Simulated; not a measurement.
# Mg3Sb2, ωPBEh: a self-consistent calculation at fixed positions

Program: an electronic-structure code (development build), plane waves with its own PAW datasets. The cell is a known structure type with other elements put in, at an estimated volume. It was generated, and needn't be a real material.

## Input

Lengths are in Å, energies in eV and positions fractional. Keys for the starting density, mixing and convergence are left out.

```yaml
crystal:
  lattice:
    - [2.220152, 3.845414, 0.0]
    - [-2.220152, 3.845414, 0.0]
    - [0.0, 0.0, 7.016597]
  atoms:
    - { symbol: Mg, position: [0.0, 0.0, 0.0] }
    - { symbol: Sb, position: [0.3333, 0.3333, 0.235] }
    - { symbol: Sb, position: [0.6666, 0.6667, 0.765] }
    - { symbol: Mg, position: [0.3333, 0.3333, 0.635] }
    - { symbol: Mg, position: [0.6666, 0.6667, 0.365] }
kpoints:
  mp_grid: { grid: [3, 3, 2], shift: [0, 0, 0] }
magnetization:
  spin_polarized: false
scf:
  occupations: { method: fermi_dirac, width: 0.0276 }
hamiltonian:
  pseudopotentials: { kind: paw }
  xc: wpbeh
basis:
  ecutwfc: 420
```

## Result

The hybrid ran on the mesh above. Its free energy and density were then corrected to a 5×5×3 mesh, by adding the change that a PBE run showed between the two meshes.

- Free energy: -18746.7853 eV per cell, -3749.3571 eV per atom (its zero depends on the PAW datasets)
- Valence electrons: 60
- k-points at the start of the run: 8
- Spin: not polarised

Electrons near each atom are the smooth valence density's integral over a sphere (radii in Å: Mg 1.40, Sb 1.40). The spheres may overlap, only waves up to 11 Å⁻¹ are summed, and the values aren't ionic charges.

| Atom | Electrons |
|---|---|
| Mg 1 | 8.72 |
| Sb 2 | 13.38 |
| Sb 3 | 13.38 |
| Mg 4 | 9.07 |
| Mg 5 | 9.07 |

Long-wave Fourier components of the smooth valence density, as its integral over the cell times exp(-iG·r), in electrons:

| h k l | d, Å | Re | Im |
|---|---|---|---|
| 0 0 1 | 7.017 | -0.46 | 0.00 |
| 0 1 0 | 3.845 | -10.8 | 0.00 |
| 1 0 0 | 3.845 | -10.8 | -0.01 |
| 1 1 0 | 3.845 | -10.8 | -0.01 |
| 0 0 2 | 3.508 | -14.2 | 0.00 |
| 0 1 1 | 3.372 | 4.09 | 0.00 |
| 0 1 -1 | 3.372 | 18.7 | 0.00 |
| 1 0 1 | 3.372 | 4.09 | 0.00 |
| 1 0 -1 | 3.372 | 18.7 | 0.00 |
| 1 1 1 | 3.372 | 18.7 | 0.00 |
| 1 1 -1 | 3.372 | 4.09 | 0.00 |
| 0 1 2 | 2.592 | 1.16 | 0.00 |
| 0 1 -2 | 2.592 | 28.8 | 0.00 |
| 1 0 2 | 2.592 | 1.16 | 0.00 |

This state isn't known to be the ground state.
